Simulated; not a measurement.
# Sr2Sn4Ag4, revPBE: a self-consistent calculation at fixed positions

Program: an electronic-structure code (development build), plane waves with its own PAW datasets. The cell is strained, with displaced atoms. It was generated, and needn't be a real material.

## Input

Lengths are in Å, energies in eV and positions fractional. Keys for the starting density, mixing and convergence are left out.

```yaml
crystal:
  lattice:
    - [-3.0e-05, 9.529674, 0.000825]
    - [4.757578, -1.5e-05, 0.000347]
    - [2.378346, 2.381893, -5.985447]
  atoms:
    - { symbol: Sr, position: [0.011044, 0.998752, 0.998257] }
    - { symbol: Sr, position: [0.509626, 0.962173, 0.043623] }
    - { symbol: Sn, position: [0.202704, 0.360346, 0.278691] }
    - { symbol: Sn, position: [0.708152, 0.376434, 0.218842] }
    - { symbol: Sn, position: [0.305963, 0.602199, 0.777611] }
    - { symbol: Sn, position: [0.815099, 0.629012, 0.789487] }
    - { symbol: Ag, position: [0.374801, 0.234387, 0.541612] }
    - { symbol: Ag, position: [0.862009, 0.22546, 0.521739] }
    - { symbol: Ag, position: [0.131162, 0.768071, 0.504612] }
    - { symbol: Ag, position: [0.639375, 0.746718, 0.498442] }
kpoints:
  mp_grid: { grid: [2, 4, 3], shift: [0.5, 0.0, 0.0] }
magnetization:
  spin_polarized: false
scf:
  occupations: { method: cold, width: 0.1408 }
  lower_state_search: "off"
hamiltonian:
  pseudopotentials: { kind: paw }
  xc: revpbe
basis:
  ecutwfc: 420
```

## Result

- Free energy: -61607.0804 eV per cell, -6160.7080 eV per atom (its zero depends on the PAW datasets)
- Energy extrapolated to zero smearing: -61607.0849 eV per cell
- Valence electrons: 152
- k-points at the start of the run: 12
- Spin: not polarised

Electrons near each atom are the smooth valence density's integral over a sphere (radii in Å: Sr 1.40, Sn 1.40, Ag 1.40). The spheres may overlap, only waves up to 11 Å⁻¹ are summed, and the values aren't ionic charges.

| Atom | Electrons |
|---|---|
| Sr 1 | 7.98 |
| Sr 2 | 7.98 |
| Sn 3 | 12.27 |
| Sn 4 | 12.36 |
| Sn 5 | 12.26 |
| Sn 6 | 12.36 |
| Ag 7 | 18.06 |
| Ag 8 | 18.01 |
| Ag 9 | 18.08 |
| Ag 10 | 17.98 |

Long-wave Fourier components of the smooth valence density, as its integral over the cell times exp(-iG·r), in electrons:

| h k l | d, Å | Re | Im |
|---|---|---|---|
| 1 0 0 | 8.855 | 0.75 | 1.38 |
| 1 0 1 | 6.118 | 2.06 | 4.40 |
| 0 0 1 | 5.986 | -46.7 | 4.88 |
| 2 0 0 | 4.427 | -26.9 | 1.72 |
| 2 0 1 | 4.427 | -15.5 | 2.62 |
| 0 1 0 | 4.421 | -11.9 | 0.21 |
| 0 1 1 | 4.421 | -18.9 | 1.49 |
| 1 0 -1 | 4.279 | -2.61 | 1.78 |
| 1 -1 0 | 4.191 | 3.60 | -0.87 |
| 1 1 1 | 4.191 | -4.79 | -2.86 |
| 1 1 0 | 3.756 | 0.41 | 0.07 |
| 1 -1 -1 | 3.756 | -3.83 | -3.25 |
| 2 -1 0 | 3.367 | -9.24 | -4.49 |
| 2 1 1 | 3.367 | -8.49 | -2.03 |

This state isn't known to be the ground state.
